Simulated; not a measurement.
# Pt2H8K4, a composed functional: a self-consistent calculation at fixed positions

Program: an electronic-structure code (development build), plane waves with its own PAW datasets. The cell is strained, with displaced atoms. It was generated, and needn't be a real material.

## Input

Lengths are in Å, energies in eV and positions fractional. Keys for the starting density, mixing and convergence are left out.

```yaml
crystal:
  lattice:
    - [5.663631, -0.058523, 0.079635]
    - [-0.058523, 5.535946, 0.034043]
    - [0.115344, 0.049308, 8.147811]
  atoms:
    - { symbol: Pt, position: [0.012699, 0.997851, 0.996473] }
    - { symbol: Pt, position: [0.506932, 0.48727, 0.486336] }
    - { symbol: H, position: [0.19814, 0.20781, 0.991459] }
    - { symbol: H, position: [0.288088, 0.695958, 0.496183] }
    - { symbol: H, position: [0.808058, 0.761156, 0.99368] }
    - { symbol: H, position: [0.705674, 0.292338, 0.494668] }
    - { symbol: H, position: [0.987715, 0.003126, 0.186902] }
    - { symbol: H, position: [0.512058, 0.526394, 0.704331] }
    - { symbol: H, position: [0.53055, 0.526767, 0.29877] }
    - { symbol: H, position: [0.988819, 0.005208, 0.823726] }
    - { symbol: K, position: [0.972103, 0.495907, 0.264661] }
    - { symbol: K, position: [0.004247, 0.524585, 0.758989] }
    - { symbol: K, position: [0.506963, 0.996337, 0.239931] }
    - { symbol: K, position: [0.491027, 0.996719, 0.749216] }
kpoints:
  mp_grid: { grid: [3, 3, 3], shift: [0.5, 0.0, 0.5] }
magnetization:
  spin_polarized: false
scf:
  occupations: { method: methfessel_paxton, width: 0.052 }
  lower_state_search: "off"
hamiltonian:
  pseudopotentials: { kind: paw }
  xc: { exchange: pbe, correlation: lda }
basis:
  ecutwfc: 420
```

## Result

- Free energy: -31599.6398 eV per cell, -2257.1171 eV per atom (its zero depends on the PAW datasets)
- Energy extrapolated to zero smearing: -31599.6398 eV per cell
- Valence electrons: 80
- k-points at the start of the run: 14
- Spin: not polarised

Electrons near each atom are the smooth valence density's integral over a sphere (radii in Å: Pt 1.40, H 0.66, K 1.40). The spheres may overlap, only waves up to 11 Å⁻¹ are summed, and the values aren't ionic charges.

| Atom | Electrons |
|---|---|
| Pt 1 | 17.67 |
| Pt 2 | 17.38 |
| H 3 | 0.79 |
| H 4 | 0.71 |
| H 5 | 0.70 |
| H 6 | 0.77 |
| H 7 | 0.80 |
| H 8 | 0.68 |
| H 9 | 0.80 |
| H 10 | 0.93 |
| K 11 | 7.86 |
| K 12 | 7.84 |
| K 13 | 7.84 |
| K 14 | 7.84 |

Long-wave Fourier components of the smooth valence density, as its integral over the cell times exp(-iG·r), in electrons:

| h k l | d, Å | Re | Im |
|---|---|---|---|
| 0 0 1 | 8.145 | 0.50 | -1.03 |
| 1 0 0 | 5.661 | 0.07 | 0.77 |
| 0 1 0 | 5.535 | -0.11 | 0.50 |
| 1 0 1 | 4.712 | 33.1 | -0.26 |
| 0 1 1 | 4.605 | 30.3 | 2.98 |
| 1 0 -1 | 4.588 | 28.3 | -3.50 |
| 0 1 -1 | 4.551 | 32.7 | -0.20 |
| 0 0 2 | 4.072 | 2.73 | 4.37 |
| 1 -1 0 | 4.000 | 5.67 | -4.45 |
| 1 1 0 | 3.916 | 5.74 | -1.34 |
| 1 -1 1 | 3.606 | 3.55 | -0.45 |
| 1 -1 -1 | 3.575 | 2.99 | 1.02 |
| 1 1 1 | 3.570 | -4.64 | -2.08 |
| 1 1 -1 | 3.491 | -1.42 | -0.23 |

This state isn't known to be the ground state.
